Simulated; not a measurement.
# PbCsTa3, HSE06: a self-consistent calculation at fixed positions

Program: an electronic-structure code (development build), plane waves with its own PAW datasets. The cell is a known structure type with other elements put in, then strained and with its atoms displaced. It was generated, and needn't be a real material.

## Input

Lengths are in Å, energies in eV and positions fractional. Keys for the starting density, mixing and convergence are left out.

```yaml
crystal:
  lattice:
    - [5.225288, 0.009904, 0.011318]
    - [0.009904, 5.237496, -0.017456]
    - [0.011318, -0.017456, 5.164196]
  atoms:
    - { symbol: Pb, position: [0.506725, 0.556592, 0.527991] }
    - { symbol: Cs, position: [0.021002, 0.041234, 0.977441] }
    - { symbol: Ta, position: [0.01198, 0.500029, 0.519495] }
    - { symbol: Ta, position: [0.477728, 0.021096, 0.516421] }
    - { symbol: Ta, position: [0.498579, 0.500102, 0.03354] }
kpoints:
  mp_grid: { grid: [2, 2, 2], shift: [0, 0, 0] }
magnetization:
  spin_polarized: false
scf:
  occupations: { method: methfessel_paxton, width: 0.0104 }
hamiltonian:
  pseudopotentials: { kind: paw }
  xc: hse06
basis:
  ecutwfc: 420
```

## Result

The hybrid ran on the mesh above. Its free energy and density were then corrected to a 4×4×4 mesh, by adding the change that a PBE run showed between the two meshes.

- Free energy: -47370.1787 eV per cell, -9474.0357 eV per atom (its zero depends on the PAW datasets)
- Valence electrons: 62
- k-points at the start of the run: 8
- Spin: not polarised

Electrons near each atom are the smooth valence density's integral over a sphere (radii in Å: Pb 1.40, Cs 1.40, Ta 1.40). The spheres may overlap, only waves up to 11 Å⁻¹ are summed, and the values aren't ionic charges.

| Atom | Electrons |
|---|---|
| Pb 1 | 12.90 |
| Cs 2 | 6.73 |
| Ta 3 | 10.89 |
| Ta 4 | 10.95 |
| Ta 5 | 10.91 |

Long-wave Fourier components of the smooth valence density, as its integral over the cell times exp(-iG·r), in electrons:

| h k l | d, Å | Re | Im |
|---|---|---|---|
| 0 1 0 | 5.237 | -14.8 | 0.95 |
| 1 0 0 | 5.225 | -15.1 | -2.61 |
| 0 0 1 | 5.164 | -15.1 | 2.85 |
| 1 1 0 | 3.706 | 4.36 | -4.47 |
| 1 -1 0 | 3.692 | 5.23 | 1.86 |
| 0 1 -1 | 3.690 | 4.99 | -3.65 |
| 1 0 1 | 3.681 | 5.44 | 1.57 |
| 1 0 -1 | 3.665 | 5.08 | -0.05 |
| 0 1 1 | 3.665 | 4.38 | -2.53 |
| 1 -1 1 | 3.015 | 14.3 | -1.71 |
| 1 1 -1 | 3.013 | 14.3 | 2.64 |
| 1 1 1 | 3.009 | 15.5 | 0.28 |
| 1 -1 -1 | 2.992 | 14.8 | 0.44 |
| 0 2 0 | 2.619 | 22.7 | -6.64 |

This state isn't known to be the ground state.
